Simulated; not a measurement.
# Ni4Ir4La2, r2SCAN +U: a self-consistent calculation at fixed positions

Program: an electronic-structure code (development build), plane waves with its own PAW datasets. The cell is a known structure type with other elements put in, then strained and with its atoms displaced. It was generated, and needn't be a real material.

## Input

Lengths are in Å, energies in eV and positions fractional. Keys for the starting density, mixing and convergence are left out.

```yaml
crystal:
  lattice:
    - [-0.000646, 4.021765, -0.000938]
    - [4.109672, -0.00066, -0.000544]
    - [2.055865, 2.012934, -10.206306]
  atoms:
    - { symbol: Ni, position: [0.564582, 0.358833, 0.269855] }
    - { symbol: Ni, position: [0.385242, 0.689399, 0.689692] }
    - { symbol: Ir, position: [0.985649, 0.717385, 0.562911] }
    - { symbol: Ir, position: [0.002922, 0.313573, 0.409256] }
    - { symbol: Ir, position: [0.512137, 0.228782, 0.560992] }
    - { symbol: Ir, position: [0.553203, 0.807604, 0.441118] }
    - { symbol: La, position: [0.139097, 0.963853, 0.160885] }
    - { symbol: La, position: [0.817169, 0.055753, 0.81279] }
    - { symbol: Ni, position: [0.758957, 0.471202, 0.08278] }
    - { symbol: Ni, position: [0.274679, 0.532813, 0.939838] }
kpoints:
  mp_grid: { grid: [5, 5, 2], shift: [0.0, 0.5, 0.5] }
magnetization:
  spin_polarized: false
scf:
  occupations: { method: fermi_dirac, width: 0.0445 }
  lower_state_search: "off"
hamiltonian:
  pseudopotentials: { kind: paw }
  xc: r2scan
  hubbard:
    projectors: all-electron-ortho-atomic
    sites: [{ species: La, l: f, u_eff: 6.48 }]
basis:
  ecutwfc: 500
```

## Result

- Free energy: -83701.5651 eV per cell, -8370.1565 eV per atom (its zero depends on the PAW datasets)
- Energy extrapolated to zero smearing: -83701.5383 eV per cell
- Valence electrons: 162
- k-points at the start of the run: 25
- Spin: not polarised

Electrons near each atom are the smooth valence density's integral over a sphere (radii in Å: Ni 1.38, Ir 1.40, La 1.40). The spheres may overlap, only waves up to 11 Å⁻¹ are summed, and the values aren't ionic charges.

| Atom | Electrons |
|---|---|
| Ni 1 | 18.33 |
| Ni 2 | 18.31 |
| Ir 3 | 16.63 |
| Ir 4 | 16.44 |
| Ir 5 | 16.72 |
| Ir 6 | 16.75 |
| La 7 | 8.26 |
| La 8 | 8.18 |
| Ni 9 | 18.17 |
| Ni 10 | 17.62 |

Eigenvalues of the Hubbard occupation matrices (for one spin):

- La 7 4f: 0.00 0.01 0.01 0.01 0.01 0.01 0.01
- La 8 4f: 0.01 0.01 0.01 0.01 0.01 0.01 0.01

Long-wave Fourier components of the smooth valence density, as its integral over the cell times exp(-iG·r), in electrons:

| h k l | d, Å | Re | Im |
|---|---|---|---|
| 0 0 1 | 10.206 | -26.7 | -4.90 |
| 0 0 2 | 5.103 | 19.9 | -8.97 |
| 0 1 1 | 4.029 | -44.3 | 2.83 |
| 0 1 0 | 4.029 | -35.4 | 2.04 |
| 1 0 1 | 3.946 | 28.2 | -5.05 |
| 1 0 0 | 3.946 | -20.0 | 2.81 |
| 0 1 2 | 3.518 | 2.69 | 8.14 |
| 0 1 -1 | 3.517 | 8.01 | -10.9 |
| 1 0 2 | 3.463 | 20.3 | 4.20 |
| 1 0 -1 | 3.461 | -12.9 | -2.14 |
| 0 0 3 | 3.402 | 3.35 | 3.14 |
| 0 1 3 | 2.897 | -13.1 | -2.08 |
| 0 1 -2 | 2.896 | -18.8 | 2.71 |
| 1 -1 0 | 2.875 | -9.73 | 0.06 |

This state isn't known to be the ground state.
